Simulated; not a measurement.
# S2Ni2, PBE: a self-consistent calculation at fixed positions

Program: an electronic-structure code (development build), plane waves with its own PAW datasets. The cell is a known structure type with other elements put in, then strained and with its atoms displaced. It was generated, and needn't be a real material.

## Input

Lengths are in Å, energies in eV and positions fractional. Keys for the starting density, mixing and convergence are left out.

```yaml
crystal:
  lattice:
    - [1.770497, 2.933431, -0.057523]
    - [-1.716049, 2.901996, -0.022707]
    - [-0.050012, -0.066538, 4.79671]
  atoms:
    - { symbol: S, position: [0.380667, 0.286964, 0.237378] }
    - { symbol: S, position: [0.683633, 0.625666, 0.686783] }
    - { symbol: Ni, position: [0.952374, 0.000997, 0.030924] }
    - { symbol: Ni, position: [0.019472, 0.929222, 0.550839] }
kpoints:
  mp_grid: { grid: [6, 6, 4], shift: [0.0, 0.0, 0.0] }
magnetization:
  spin_polarized: false
scf:
  occupations: { method: fermi_dirac }
  lower_state_search: "off"
hamiltonian:
  pseudopotentials: { kind: paw }
  xc: pbe
basis:
  ecutwfc: 420
```

## Result

- Free energy: -13483.4261 eV per cell, -3370.8565 eV per atom (its zero depends on the PAW datasets)
- Energy extrapolated to zero smearing: -13483.3804 eV per cell
- Valence electrons: 48
- k-points at the start of the run: 76
- Spin: not polarised

Electrons near each atom are the smooth valence density's integral over a sphere (radii in Å: S 1.32, Ni 1.38). The spheres may overlap, only waves up to 11 Å⁻¹ are summed, and the values aren't ionic charges.

| Atom | Electrons |
|---|---|
| S 1 | 5.69 |
| S 2 | 5.91 |
| Ni 3 | 18.20 |
| Ni 4 | 18.68 |

Long-wave Fourier components of the smooth valence density, as its integral over the cell times exp(-iG·r), in electrons:

| h k l | d, Å | Re | Im |
|---|---|---|---|
| 0 0 1 | 4.795 | -0.80 | 1.61 |
| 1 0 0 | 3.016 | 23.6 | 3.00 |
| 0 1 0 | 2.969 | 23.4 | 5.07 |
| 1 1 0 | 2.917 | 23.4 | 7.99 |
| 1 0 -1 | 2.590 | 1.84 | 2.05 |
| 0 1 1 | 2.528 | -2.65 | -5.46 |
| 1 1 -1 | 2.523 | -1.89 | -1.13 |
| 0 1 -1 | 2.521 | 6.63 | -6.15 |
| 1 0 1 | 2.517 | -1.45 | 6.53 |
| 1 1 1 | 2.462 | 3.05 | 2.16 |
| 0 0 2 | 2.397 | 18.0 | -13.2 |
| 1 0 -2 | 1.906 | 16.7 | 11.2 |
| 1 1 -2 | 1.877 | 14.1 | 14.1 |
| 0 1 2 | 1.868 | 19.4 | -5.19 |

This state isn't known to be the ground state.
